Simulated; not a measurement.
# Na5ReC6, a composed functional: a self-consistent calculation at fixed positions

Program: an electronic-structure code (development build), plane waves with its own PAW datasets. The cell is a known structure type with other elements put in, at an estimated volume. It was generated, and needn't be a real material.

## Input

Lengths are in Å, energies in eV and positions fractional. Keys for the starting density, mixing and convergence are left out.

```yaml
crystal:
  lattice:
    - [2.79092139, 4.28444704, 0.0]
    - [2.79092139, -4.28444704, 0.0]
    - [1.9730127, 0.0, -5.13718486]
  atoms:
    - { symbol: Na, position: [0.6667, 0.3333, 0.0] }
    - { symbol: Na, position: [0.3333, 0.6667, 0.0] }
    - { symbol: Na, position: [0.8263, 0.1737, 0.5] }
    - { symbol: Na, position: [0.1737, 0.8263, 0.5] }
    - { symbol: Na, position: [0.5, 0.5, 0.5] }
    - { symbol: Re, position: [0.0, 0.0, 0.0] }
    - { symbol: C, position: [0.6552, 0.9306, 0.2129] }
    - { symbol: C, position: [0.0694, 0.3448, 0.7871] }
    - { symbol: C, position: [0.3448, 0.0694, 0.7871] }
    - { symbol: C, position: [0.9306, 0.6552, 0.2129] }
    - { symbol: C, position: [0.7974, 0.7974, 0.7994] }
    - { symbol: C, position: [0.2026, 0.2026, 0.2006] }
kpoints:
  mp_grid: { grid: [4, 4, 4], shift: [0.5, 0.5, 0.0] }
magnetization:
  spin_polarized: false
scf:
  occupations: { method: fermi_dirac }
  lower_state_search: "off"
hamiltonian:
  pseudopotentials: { kind: paw }
  xc: { exchange: { rpbe: 0.54, pbe: 0.46 }, correlation: lyp }
basis:
  ecutwfc: 420
```

## Result

- Free energy: -19787.7849 eV per cell, -1648.9821 eV per atom (its zero depends on the PAW datasets)
- Energy extrapolated to zero smearing: -19787.7056 eV per cell
- Valence electrons: 84
- k-points at the start of the run: 22
- Spin: not polarised

Electrons near each atom are the smooth valence density's integral over a sphere (radii in Å: Na 1.40, Re 1.40, C 1.06). The spheres may overlap, only waves up to 11 Å⁻¹ are summed, and the values aren't ionic charges.

| Atom | Electrons |
|---|---|
| Na 1 | 9.16 |
| Na 2 | 9.16 |
| Na 3 | 8.90 |
| Na 4 | 8.90 |
| Na 5 | 8.97 |
| Re 6 | 16.39 |
| C 7 | 3.98 |
| C 8 | 3.98 |
| C 9 | 3.98 |
| C 10 | 3.98 |
| C 11 | 3.84 |
| C 12 | 3.84 |

Long-wave Fourier components of the smooth valence density, as its integral over the cell times exp(-iG·r), in electrons:

| h k l | d, Å | Re | Im |
|---|---|---|---|
| 0 0 1 | 5.137 | 9.15 | 0.00 |
| 0 1 0 | 4.452 | 6.93 | 0.00 |
| 1 0 0 | 4.452 | 6.93 | 0.00 |
| 1 -1 0 | 4.284 | 6.36 | 0.00 |
| 0 1 1 | 4.031 | 6.46 | 0.00 |
| 1 0 1 | 4.031 | 6.46 | 0.00 |
| 1 -1 1 | 3.290 | 4.25 | 0.00 |
| 1 -1 -1 | 3.290 | 4.25 | 0.00 |
| 0 1 -1 | 2.947 | 1.26 | 0.00 |
| 1 0 -1 | 2.947 | 1.26 | 0.00 |
| 1 1 1 | 2.756 | 0.21 | 0.00 |
| 1 1 0 | 2.605 | 27.9 | 0.00 |
| 0 1 2 | 2.595 | -1.96 | 0.00 |
| 1 0 2 | 2.595 | -1.96 | 0.00 |

This state isn't known to be the ground state.
